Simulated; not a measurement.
# Gd2Zn6Ge3, LDA: a self-consistent calculation at fixed positions

Program: an electronic-structure code (development build), plane waves with its own PAW datasets. The cell matches entry 1533566 of the Crystallography Open Database, at 1.024 times its volume per atom.

## Input

Lengths are in Å, energies in eV and positions fractional. Keys for the starting density, mixing and convergence are left out.

```yaml
crystal:
  lattice:
    - [3.826807, 6.628224, 0.0]
    - [-3.826807, 6.628224, 0.0]
    - [0.0, 0.0, 4.061186]
  atoms:
    - { symbol: Gd, position: [0.3333, 0.3334, 0.0] }
    - { symbol: Gd, position: [0.6667, 0.6666, 0.0] }
    - { symbol: Zn, position: [0.7128, 0.2872, 0.5] }
    - { symbol: Zn, position: [0.2872, 0.0, 0.5] }
    - { symbol: Zn, position: [0.0, 0.7128, 0.5] }
    - { symbol: Ge, position: [0.3871, 0.6129, 0.5] }
    - { symbol: Ge, position: [0.6129, 0.0, 0.5] }
    - { symbol: Ge, position: [0.0, 0.3871, 0.5] }
    - { symbol: Zn, position: [0.1916, 0.8084, 0.0] }
    - { symbol: Zn, position: [0.8084, 0.0, 0.0] }
    - { symbol: Zn, position: [0.0, 0.1916, 0.0] }
kpoints:
  mp_grid: { grid: [3, 3, 5], shift: [0.0, 0.0, 0.0] }
magnetization:
  spin_polarized: false
scf:
  occupations: { method: fermi_dirac, width: 0.0465 }
  lower_state_search: "off"
hamiltonian:
  pseudopotentials: { kind: paw }
  xc: lda
basis:
  ecutwfc: 420
```

## Result

- Free energy: -50368.7937 eV per cell, -4578.9812 eV per atom (its zero depends on the PAW datasets)
- Energy extrapolated to zero smearing: -50368.4575 eV per cell
- Valence electrons: 150
- k-points at the start of the run: 12
- Spin: not polarised

Electrons near each atom are the smooth valence density's integral over a sphere (radii in Å: Gd 1.40, Zn 1.40, Ge 1.40). The spheres may overlap, only waves up to 11 Å⁻¹ are summed, and the values aren't ionic charges.

| Atom | Electrons |
|---|---|
| Gd 1 | 15.86 |
| Gd 2 | 15.86 |
| Zn 3 | 11.30 |
| Zn 4 | 11.30 |
| Zn 5 | 11.30 |
| Ge 6 | 13.13 |
| Ge 7 | 13.13 |
| Ge 8 | 13.13 |
| Zn 9 | 11.45 |
| Zn 10 | 11.45 |
| Zn 11 | 11.45 |

Long-wave Fourier components of the smooth valence density, as its integral over the cell times exp(-iG·r), in electrons:

| h k l | d, Å | Re | Im |
|---|---|---|---|
| 0 1 0 | 6.628 | 2.43 | 0.00 |
| 1 0 0 | 6.628 | 2.45 | 0.00 |
| 1 1 0 | 6.628 | 2.45 | 0.00 |
| 0 0 1 | 4.061 | -7.65 | 0.00 |
| 1 -1 0 | 3.827 | -2.92 | 13.8 |
| 1 2 0 | 3.827 | -2.92 | 13.8 |
| 2 1 0 | 3.827 | -2.92 | -13.8 |
| 0 1 1 | 3.463 | 4.45 | 0.00 |
| 0 1 -1 | 3.463 | 4.45 | 0.00 |
| 1 0 1 | 3.463 | 4.46 | 0.00 |
| 1 0 -1 | 3.463 | 4.46 | 0.00 |
| 1 1 1 | 3.463 | 4.46 | 0.00 |
| 1 1 -1 | 3.463 | 4.46 | 0.00 |
| 0 2 0 | 3.314 | -9.30 | 0.00 |

This state isn't known to be the ground state.
